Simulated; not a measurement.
# S2KRh2, PBE with spin-orbit coupling: a self-consistent calculation at fixed positions

Program: an electronic-structure code (development build), plane waves with its own PAW datasets. The cell is a known structure type with other elements put in, at an estimated volume. It was generated, and needn't be a real material.

## Input

Lengths are in Å, energies in eV and positions fractional. Keys for the starting density, mixing and convergence are left out.

```yaml
crystal:
  lattice:
    - [0.0, 3.911232, 0.0]
    - [3.911232, 0.0, 0.0]
    - [1.955616, 1.955616, -6.617937]
  atoms:
    - { symbol: S, position: [0.36, 0.36, 0.28] }
    - { symbol: S, position: [0.64, 0.64, 0.72] }
    - { symbol: K, position: [0.0, 0.0, 0.0] }
    - { symbol: Rh, position: [0.75, 0.25, 0.5], spin: 1, spin_axis: [0.27265, 0.27265, -0.92267] }
    - { symbol: Rh, position: [0.25, 0.75, 0.5], spin: -1, spin_axis: [0.27265, 0.27265, -0.92267] }
kpoints:
  mp_grid: { grid: [5, 5, 3], shift: [0.0, 0.0, 0.5] }
magnetization:
  noncollinear: true
  spin_orbit: true
scf:
  occupations: { method: methfessel_paxton, width: 0.0202 }
hamiltonian:
  pseudopotentials: { kind: paw_fr }
  xc: pbe
basis:
  ecutwfc: 420
```

## Result

- Free energy: -16153.7725 eV per cell, -3230.7545 eV per atom (its zero depends on the PAW datasets)
- Energy extrapolated to zero smearing: -16153.7724 eV per cell
- Valence electrons: 55
- k-points at the start of the run: 45
- Spin: spinor wavefunctions, with every site's spin moment under 0.01 μB

Electrons near each atom are the smooth valence density's integral over a sphere (radii in Å: S 1.32, K 1.40, Rh 1.40). The spheres may overlap, only waves up to 11 Å⁻¹ are summed, and the values aren't ionic charges.

| Atom | Electrons |
|---|---|
| S 1 | 5.43 |
| S 2 | 5.43 |
| K 3 | 7.84 |
| Rh 4 | 16.32 |
| Rh 5 | 16.32 |

Long-wave Fourier components of the smooth valence density, as its integral over the cell times exp(-iG·r), in electrons:

| h k l | d, Å | Re | Im |
|---|---|---|---|
| 0 0 1 | 6.618 | -24.8 | 0.00 |
| 0 1 0 | 3.751 | 1.47 | 0.00 |
| 0 1 1 | 3.751 | 1.47 | 0.00 |
| 1 0 0 | 3.751 | 1.47 | 0.00 |
| 1 0 1 | 3.751 | 1.47 | 0.00 |
| 0 0 2 | 3.309 | 22.8 | 0.00 |
| 0 1 2 | 2.927 | 9.15 | 0.00 |
| 0 1 -1 | 2.927 | 9.15 | 0.00 |
| 1 0 2 | 2.927 | 9.15 | 0.00 |
| 1 0 -1 | 2.927 | 9.15 | 0.00 |
| 1 1 1 | 2.766 | -10.7 | 0.00 |
| 1 -1 0 | 2.766 | -10.7 | 0.00 |
| 1 1 0 | 2.552 | 22.0 | 0.00 |
| 1 1 2 | 2.552 | 22.0 | 0.00 |

This state isn't known to be the ground state.
